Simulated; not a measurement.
# Cu4Te8Ga4, PBE: a self-consistent calculation at fixed positions

Program: an electronic-structure code (development build), plane waves with its own PAW datasets. The cell is strained, with displaced atoms. It was generated, and needn't be a real material.

## Input

Lengths are in Å, energies in eV and positions fractional. Keys for the starting density, mixing and convergence are left out.

```yaml
crystal:
  lattice:
    - [-2.964911, 2.947974, 5.908773]
    - [5.949608, 0.017139, 0.001331]
    - [2.99919, 8.901652, -5.920576]
  atoms:
    - { symbol: Cu, position: [0.980325, 0.059947, 0.997557] }
    - { symbol: Cu, position: [0.460646, 0.985842, 0.479814] }
    - { symbol: Cu, position: [0.162397, 0.224836, 0.651915] }
    - { symbol: Cu, position: [0.554687, 0.16015, 0.149382] }
    - { symbol: Te, position: [0.310851, 0.34575, 0.06709] }
    - { symbol: Te, position: [0.815379, 0.362309, 0.567243] }
    - { symbol: Te, position: [0.16004, 0.114162, 0.441025] }
    - { symbol: Te, position: [0.731329, 0.173878, 0.942852] }
    - { symbol: Te, position: [0.041098, 0.854141, 0.809539] }
    - { symbol: Te, position: [0.581797, 0.831746, 0.332922] }
    - { symbol: Te, position: [0.47005, 0.604411, 0.652106] }
    - { symbol: Te, position: [0.914008, 0.609002, 0.167649] }
    - { symbol: Ga, position: [0.230457, 0.440488, 0.306641] }
    - { symbol: Ga, position: [0.761568, 0.516434, 0.752444] }
    - { symbol: Ga, position: [0.357527, 0.736177, 0.840697] }
    - { symbol: Ga, position: [0.866251, 0.698237, 0.391363] }
kpoints:
  mp_grid: { grid: [3, 4, 2], shift: [0.5, 0.5, 0.5] }
magnetization:
  spin_polarized: false
scf:
  occupations: { method: fermi_dirac }
  lower_state_search: "off"
hamiltonian:
  pseudopotentials: { kind: paw }
  xc: pbe
basis:
  ecutwfc: 420
```

## Result

- Free energy: -97469.1361 eV per cell, -6091.8210 eV per atom (its zero depends on the PAW datasets)
- Energy extrapolated to zero smearing: -97469.1164 eV per cell
- Valence electrons: 256
- k-points at the start of the run: 12
- Spin: not polarised

Electrons near each atom are the smooth valence density's integral over a sphere (radii in Å: Cu 1.40, Te 1.40, Ga 1.40). The spheres may overlap, only waves up to 11 Å⁻¹ are summed, and the values aren't ionic charges.

| Atom | Electrons |
|---|---|
| Cu 1 | 19.05 |
| Cu 2 | 18.58 |
| Cu 3 | 18.72 |
| Cu 4 | 18.64 |
| Te 5 | 14.22 |
| Te 6 | 14.26 |
| Te 7 | 14.63 |
| Te 8 | 14.45 |
| Te 9 | 14.37 |
| Te 10 | 14.36 |
| Te 11 | 14.33 |
| Te 12 | 14.03 |
| Ga 13 | 12.47 |
| Ga 14 | 12.60 |
| Ga 15 | 11.80 |
| Ga 16 | 12.35 |

Long-wave Fourier components of the smooth valence density, as the integral over the cell of the density times exp(-iG·r), in electrons:

| h k l | d, Å | Re | Im |
|---|---|---|---|
| 0 0 1 | 10.602 | -9.83 | 1.52 |
| 1 0 0 | 6.557 | 1.54 | -1.87 |
| 1 0 -1 | 5.912 | 10.0 | -2.47 |
| 0 1 0 | 5.316 | 12.8 | -20.6 |
| 1 -1 -1 | 5.314 | 1.74 | -10.3 |
| 0 0 2 | 5.301 | 10.6 | -4.60 |
| 1 0 1 | 5.293 | 20.1 | 26.0 |
| 0 1 1 | 5.198 | 3.02 | -20.2 |
| 1 -1 0 | 5.175 | 10.8 | -2.43 |
| 1 -1 -2 | 4.416 | 8.32 | 15.8 |
| 0 1 -1 | 4.404 | 9.96 | -6.18 |
| 1 0 -2 | 4.396 | 6.16 | -7.47 |
| 0 1 2 | 4.210 | -3.50 | -10.1 |
| 1 -1 1 | 4.186 | -2.13 | 10.3 |

This state isn't known to be the ground state.
